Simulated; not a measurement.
# Si4Hf4, PBE: a self-consistent calculation at fixed positions

Program: an electronic-structure code (development build), plane waves with its own PAW datasets. The cell is strained, with displaced atoms. It was generated, and needn't be a real material.

## Input

Lengths are in Å, energies in eV and positions fractional. Keys for the starting density, mixing and convergence are left out.

```yaml
crystal:
  lattice:
    - [6.562378, 0.318635, -0.02143]
    - [0.174465, 3.655077, 0.0471]
    - [-0.016247, 0.065219, 5.133641]
  atoms:
    - { symbol: Si, position: [0.014102, 0.218554, 0.595574] }
    - { symbol: Si, position: [0.486631, 0.76695, 0.097373] }
    - { symbol: Si, position: [0.532362, 0.294141, 0.879122] }
    - { symbol: Si, position: [0.957622, 0.793475, 0.396011] }
    - { symbol: Hf, position: [0.196092, 0.268324, 0.099782] }
    - { symbol: Hf, position: [0.320114, 0.75607, 0.67239] }
    - { symbol: Hf, position: [0.689055, 0.258257, 0.353349] }
    - { symbol: Hf, position: [0.840957, 0.761635, 0.887806] }
kpoints:
  mp_grid: { grid: [3, 5, 4], shift: [0.0, 0.5, 0.5] }
magnetization:
  spin_polarized: false
scf:
  occupations: { method: fermi_dirac, width: 0.0227 }
  lower_state_search: "off"
hamiltonian:
  pseudopotentials: { kind: paw }
  xc: pbe
basis:
  ecutwfc: 420
```

## Result

- Free energy: -65429.2100 eV per cell, -8178.6512 eV per atom (its zero depends on the PAW datasets)
- Energy extrapolated to zero smearing: -65429.2067 eV per cell
- Valence electrons: 120
- k-points at the start of the run: 30
- Spin: not polarised

Electrons near each atom are the smooth valence density's integral over a sphere (radii in Å: Si 1.40, Hf 1.40). The spheres may overlap, only waves up to 11 Å⁻¹ are summed, and the values aren't ionic charges.

| Atom | Electrons |
|---|---|
| Si 1 | 4.47 |
| Si 2 | 4.49 |
| Si 3 | 4.53 |
| Si 4 | 4.48 |
| Hf 5 | 24.31 |
| Hf 6 | 24.47 |
| Hf 7 | 24.49 |
| Hf 8 | 24.36 |

Long-wave Fourier components of the smooth valence density, as its integral over the cell times exp(-iG·r), in electrons:

| h k l | d, Å | Re | Im |
|---|---|---|---|
| 1 0 0 | 6.540 | 1.66 | -0.95 |
| 0 0 1 | 5.132 | 11.0 | 3.53 |
| 1 0 -1 | 4.054 | 7.15 | -6.82 |
| 1 0 1 | 4.021 | 25.4 | -4.18 |
| 0 1 0 | 3.641 | -0.51 | 0.12 |
| 1 1 0 | 3.320 | 2.06 | 4.40 |
| 2 0 0 | 3.270 | -41.7 | 6.88 |
| 1 -1 0 | 3.059 | 0.03 | -1.09 |
| 0 1 1 | 3.007 | -49.2 | 4.77 |
| 0 1 -1 | 2.934 | 46.4 | -1.12 |
| 1 1 1 | 2.813 | -37.2 | 6.60 |
| 2 0 -1 | 2.768 | 31.8 | 0.24 |
| 1 1 -1 | 2.763 | -41.5 | 3.00 |
| 2 0 1 | 2.747 | -38.7 | 7.00 |

This state isn't known to be the ground state.
